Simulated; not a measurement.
# La2Mo2Ge2, PBE: a self-consistent calculation at fixed positions

Program: an electronic-structure code (development build), plane waves with its own PAW datasets. The cell is a known structure type with other elements put in, then strained and with its atoms displaced. It was generated, and needn't be a real material.

## Input

Lengths are in Å, energies in eV and positions fractional. Keys for the starting density, mixing and convergence are left out.

```yaml
crystal:
  lattice:
    - [4.293304, -0.046032, -0.012626]
    - [-2.186516, 3.853959, 0.007138]
    - [-0.024138, 0.001821, 8.493867]
  atoms:
    - { symbol: La, position: [0.987172, 0.940232, 0.002213] }
    - { symbol: La, position: [0.033523, 0.014535, 0.50781] }
    - { symbol: Mo, position: [0.368098, 0.739212, 0.230434] }
    - { symbol: Mo, position: [0.626142, 0.34038, 0.719701] }
    - { symbol: Ge, position: [0.304268, 0.630037, 0.754427] }
    - { symbol: Ge, position: [0.654091, 0.33957, 0.259675] }
kpoints:
  mp_grid: { grid: [5, 5, 2], shift: [0.5, 0.0, 0.5] }
magnetization:
  spin_polarized: false
scf:
  occupations: { method: fermi_dirac }
  lower_state_search: "off"
hamiltonian:
  pseudopotentials: { kind: paw }
  xc: pbe
basis:
  ecutwfc: 420
```

## Result

- Free energy: -31001.4644 eV per cell, -5166.9107 eV per atom (its zero depends on the PAW datasets)
- Energy extrapolated to zero smearing: -31001.3416 eV per cell
- Valence electrons: 78
- k-points at the start of the run: 25
- Spin: not polarised

Electrons near each atom are the smooth valence density's integral over a sphere (radii in Å: La 1.40, Mo 1.40, Ge 1.40). The spheres may overlap, only waves up to 11 Å⁻¹ are summed, and the values aren't ionic charges.

| Atom | Electrons |
|---|---|
| La 1 | 8.29 |
| La 2 | 8.33 |
| Mo 3 | 12.78 |
| Mo 4 | 12.80 |
| Ge 5 | 13.33 |
| Ge 6 | 13.32 |

Long-wave Fourier components of the smooth valence density, as its integral over the cell times exp(-iG·r), in electrons:

| h k l | d, Å | Re | Im |
|---|---|---|---|
| 0 0 1 | 8.494 | -1.30 | 0.22 |
| 0 0 2 | 4.247 | -29.5 | -5.09 |
| 0 1 0 | 3.830 | -8.20 | 1.81 |
| 1 -1 0 | 3.779 | -7.03 | -5.08 |
| 1 0 0 | 3.711 | -11.9 | -2.23 |
| 0 1 1 | 3.492 | 0.45 | -0.02 |
| 0 1 -1 | 3.491 | 0.89 | 11.2 |
| 1 -1 -1 | 3.459 | 3.55 | -1.31 |
| 1 -1 1 | 3.446 | -4.50 | 6.08 |
| 1 0 -1 | 3.407 | -5.09 | -3.73 |
| 1 0 1 | 3.395 | 6.67 | 1.10 |
| 0 1 2 | 2.845 | 22.6 | 0.88 |
| 0 1 -2 | 2.844 | 22.4 | 0.50 |
| 0 0 3 | 2.831 | 2.24 | 0.92 |

This state isn't known to be the ground state.
